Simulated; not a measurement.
# Ti2N2Br2, a composed functional: a self-consistent calculation at fixed positions

Program: an electronic-structure code (development build), plane waves with its own PAW datasets. The cell matches entry 1537489 of the Crystallography Open Database, at 0.990 times its volume per atom.

## Input

Lengths are in Å, energies in eV and positions fractional. Keys for the starting density, mixing and convergence are left out.

```yaml
crystal:
  lattice:
    - [3.914329, 0.0, 0.0]
    - [0.0, 3.338194, 0.0]
    - [0.0, 0.0, 8.305117]
  atoms:
    - { symbol: Ti, position: [0.0, 0.5, 0.08] }
    - { symbol: Ti, position: [0.5, 0.0, 0.92] }
    - { symbol: "N", position: [0.0, 0.0, 0.95] }
    - { symbol: "N", position: [0.5, 0.5, 0.05] }
    - { symbol: Br, position: [0.0, 0.0, 0.33] }
    - { symbol: Br, position: [0.5, 0.5, 0.67] }
kpoints:
  mp_grid: { grid: [5, 5, 2], shift: [0.0, 0.5, 0.0] }
magnetization:
  spin_polarized: false
scf:
  occupations: { method: fermi_dirac, width: 0.0249 }
  lower_state_search: "off"
hamiltonian:
  pseudopotentials: { kind: paw }
  xc: { exchange: b88, correlation: pbe }
basis:
  ecutwfc: 420
```

## Result

- Free energy: -11378.1889 eV per cell, -1896.3648 eV per atom (its zero depends on the PAW datasets)
- Energy extrapolated to zero smearing: -11378.1889 eV per cell
- Valence electrons: 48
- k-points at the start of the run: 18
- Spin: not polarised

Electrons near each atom are the smooth valence density's integral over a sphere (radii in Å: Ti 1.40, N 1.02, Br 1.40). The spheres may overlap, only waves up to 11 Å⁻¹ are summed, and the values aren't ionic charges.

| Atom | Electrons |
|---|---|
| Ti 1 | 11.69 |
| Ti 2 | 11.69 |
| N 3 | 5.05 |
| N 4 | 5.05 |
| Br 5 | 6.08 |
| Br 6 | 6.08 |

Long-wave Fourier components of the smooth valence density, as its integral over the cell times exp(-iG·r), in electrons:

| h k l | d, Å | Re | Im |
|---|---|---|---|
| 0 0 1 | 8.305 | 22.3 | 0.00 |
| 0 0 2 | 4.153 | 11.4 | 0.00 |
| 1 0 1 | 3.541 | 0.00 | -11.8 |
| 1 0 -1 | 3.541 | 0.00 | 11.8 |
| 0 1 1 | 3.097 | 0.00 | 3.92 |
| 0 1 -1 | 3.097 | 0.00 | -3.92 |
| 1 0 2 | 2.848 | 0.00 | -3.55 |
| 1 0 -2 | 2.848 | 0.00 | 3.55 |
| 0 0 3 | 2.768 | 9.69 | 0.00 |
| 0 1 2 | 2.602 | 0.00 | 17.9 |
| 0 1 -2 | 2.602 | 0.00 | -17.9 |
| 1 1 0 | 2.540 | -2.63 | 0.00 |
| 1 -1 0 | 2.540 | -2.63 | 0.00 |
| 1 1 1 | 2.429 | -6.74 | 0.00 |

This state isn't known to be the ground state.
